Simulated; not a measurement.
# S2Pr2, r2SCAN: a self-consistent calculation at fixed positions

Program: an electronic-structure code (development build), plane waves with its own PAW datasets. The cell is a known structure type with other elements put in, at an estimated volume. It was generated, and needn't be a real material.

## Input

Lengths are in Å, energies in eV and positions fractional. Keys for the starting density, mixing and convergence are left out.

```yaml
crystal:
  lattice:
    - [2.912691, 2.912691, 5.825382]
    - [-2.912691, 2.912691, 0.0]
    - [2.912691, 2.912691, 0.0]
  atoms:
    - { symbol: S, position: [0.0, 0.5, 0.5] }
    - { symbol: S, position: [0.5, 0.0, 0.5] }
    - { symbol: Pr, position: [0.0, 0.0, 0.0], spin: 2.0 }
    - { symbol: Pr, position: [0.5, 0.5, 0.0], spin: 2.0 }
kpoints:
  mp_grid: { grid: [3, 5, 5], shift: [0.0, 0.0, 0.0] }
magnetization:
  spin_polarized: true
scf:
  occupations: { method: gaussian, width: 0.1939 }
hamiltonian:
  pseudopotentials: { kind: paw }
  xc: r2scan
basis:
  ecutwfc: 500
```

## Result

- Free energy: -15718.9120 eV per cell, -3929.7280 eV per atom (its zero depends on the PAW datasets)
- Energy extrapolated to zero smearing: -15718.8430 eV per cell
- Valence electrons: 38
- k-points at the start of the run: 38 (the crystal's symmetry wasn't imposed)
- Spin: collinear
- Total spin moment of the cell: about 5.2 μB

Electrons near each atom are the smooth valence density's integral over a sphere (radii in Å: S 1.32, Pr 1.40). The spheres may overlap, only waves up to 11 Å⁻¹ are summed, and the values aren't ionic charges. The spin moments are the program's own, from other spheres that don't overlap.

| Atom | Electrons | Spin moment, μB |
|---|---|---|
| S 1 | 5.47 | -0.03 |
| S 2 | 5.47 | -0.03 |
| Pr 3 | 10.49 | 2.37 |
| Pr 4 | 10.49 | 2.37 |

Long-wave Fourier components of the smooth valence density, as its integral over the cell times exp(-iG·r), in electrons:

| h k l | d, Å | Re | Im |
|---|---|---|---|
| 0 0 1 | 3.363 | 6.74 | 0.00 |
| 1 1 0 | 3.363 | 6.74 | 0.00 |
| 1 -1 0 | 3.363 | 6.76 | 0.00 |
| 2 0 1 | 3.363 | 6.73 | 0.00 |
| 1 1 1 | 2.913 | 16.0 | 0.00 |
| 1 -1 1 | 2.913 | 16.0 | 0.00 |
| 2 0 0 | 2.913 | 16.0 | 0.00 |
| 0 2 0 | 2.060 | 7.29 | 0.00 |
| 1 1 -1 | 2.060 | 7.27 | 0.00 |
| 1 -1 -1 | 2.060 | 7.28 | 0.00 |
| 2 0 2 | 2.060 | 7.26 | 0.00 |
| 3 1 1 | 2.060 | 7.27 | 0.00 |
| 3 -1 1 | 2.060 | 7.27 | 0.00 |
| 0 2 1 | 1.756 | 2.60 | 0.00 |

This state isn't known to be the ground state. An open f shell has many self-consistent states, and a run often ends in a higher one.
